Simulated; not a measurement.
# Re2P2O6H2, PBE: a self-consistent calculation at fixed positions

Program: an electronic-structure code (development build), plane waves with its own PAW datasets. The cell is a known structure type with other elements put in, then strained and with its atoms displaced. It was generated, and needn't be a real material.

## Input

Lengths are in Å, energies in eV and positions fractional. Keys for the starting density, mixing and convergence are left out.

```yaml
crystal:
  lattice:
    - [4.586095, 0.055551, 3.809045]
    - [3.526194, -5.759063, -0.14509]
    - [2.366584, -0.112691, -3.812522]
  atoms:
    - { symbol: Re, position: [0.760484, 0.294064, 0.813228] }
    - { symbol: Re, position: [0.044483, 0.746915, 0.570835] }
    - { symbol: P, position: [0.377162, 0.270343, 0.233728] }
    - { symbol: P, position: [0.663428, 0.721437, 0.026845] }
    - { symbol: O, position: [0.578577, 0.152676, 0.217509] }
    - { symbol: O, position: [0.742388, 0.829664, 0.832068] }
    - { symbol: O, position: [0.169649, 0.415792, 0.011316] }
    - { symbol: O, position: [0.585969, 0.560516, 0.883326] }
    - { symbol: O, position: [0.409378, 0.371093, 0.509019] }
    - { symbol: O, position: [0.766747, 0.625388, 0.320622] }
    - { symbol: H, position: [0.25356, 0.154286, 0.373758] }
    - { symbol: H, position: [0.403049, 0.858279, 0.055056] }
kpoints:
  mp_grid: { grid: [4, 3, 5], shift: [0.0, 0.5, 0.5] }
magnetization:
  spin_polarized: false
scf:
  occupations: { method: methfessel_paxton, width: 0.041 }
  lower_state_search: "off"
hamiltonian:
  pseudopotentials: { kind: paw }
  xc: pbe
basis:
  ecutwfc: 420
```

## Result

- Free energy: -26653.9640 eV per cell, -2221.1637 eV per atom (its zero depends on the PAW datasets)
- Energy extrapolated to zero smearing: -26653.9634 eV per cell
- Valence electrons: 78
- k-points at the start of the run: 31
- Spin: not polarised

Electrons near each atom are the smooth valence density's integral over a sphere (radii in Å: Re 1.40, P 1.39, O 0.95, H 0.66). The spheres may overlap, only waves up to 11 Å⁻¹ are summed, and the values aren't ionic charges.

| Atom | Electrons |
|---|---|
| Re 1 | 13.45 |
| Re 2 | 12.99 |
| P 3 | 12.29 |
| P 4 | 12.31 |
| O 5 | 6.32 |
| O 6 | 6.29 |
| O 7 | 6.22 |
| O 8 | 5.93 |
| O 9 | 5.80 |
| O 10 | 6.28 |
| H 11 | 0.85 |
| H 12 | 0.72 |

Long-wave Fourier components of the smooth valence density, as its integral over the cell times exp(-iG·r), in electrons:

| h k l | d, Å | Re | Im |
|---|---|---|---|
| 0 1 0 | 5.725 | -15.3 | -0.10 |
| 1 0 0 | 5.273 | -3.85 | 16.2 |
| 1 1 0 | 5.223 | -1.31 | 14.8 |
| 0 1 1 | 4.210 | -6.14 | -11.0 |
| 0 0 1 | 4.074 | 2.87 | 8.20 |
| 1 0 -1 | 3.808 | 1.22 | 2.15 |
| 1 1 1 | 3.337 | -1.08 | 0.86 |
| 1 -1 -1 | 3.245 | 1.24 | 18.3 |
| 1 -1 0 | 3.223 | 4.21 | -11.5 |
| 1 2 0 | 3.188 | -0.01 | -4.98 |
| 1 1 -1 | 3.101 | -5.41 | -23.7 |
| 0 2 1 | 2.967 | -6.95 | -3.56 |
| 2 1 0 | 2.953 | 10.1 | 7.69 |
| 1 2 1 | 2.921 | 13.3 | -19.7 |

This state isn't known to be the ground state.
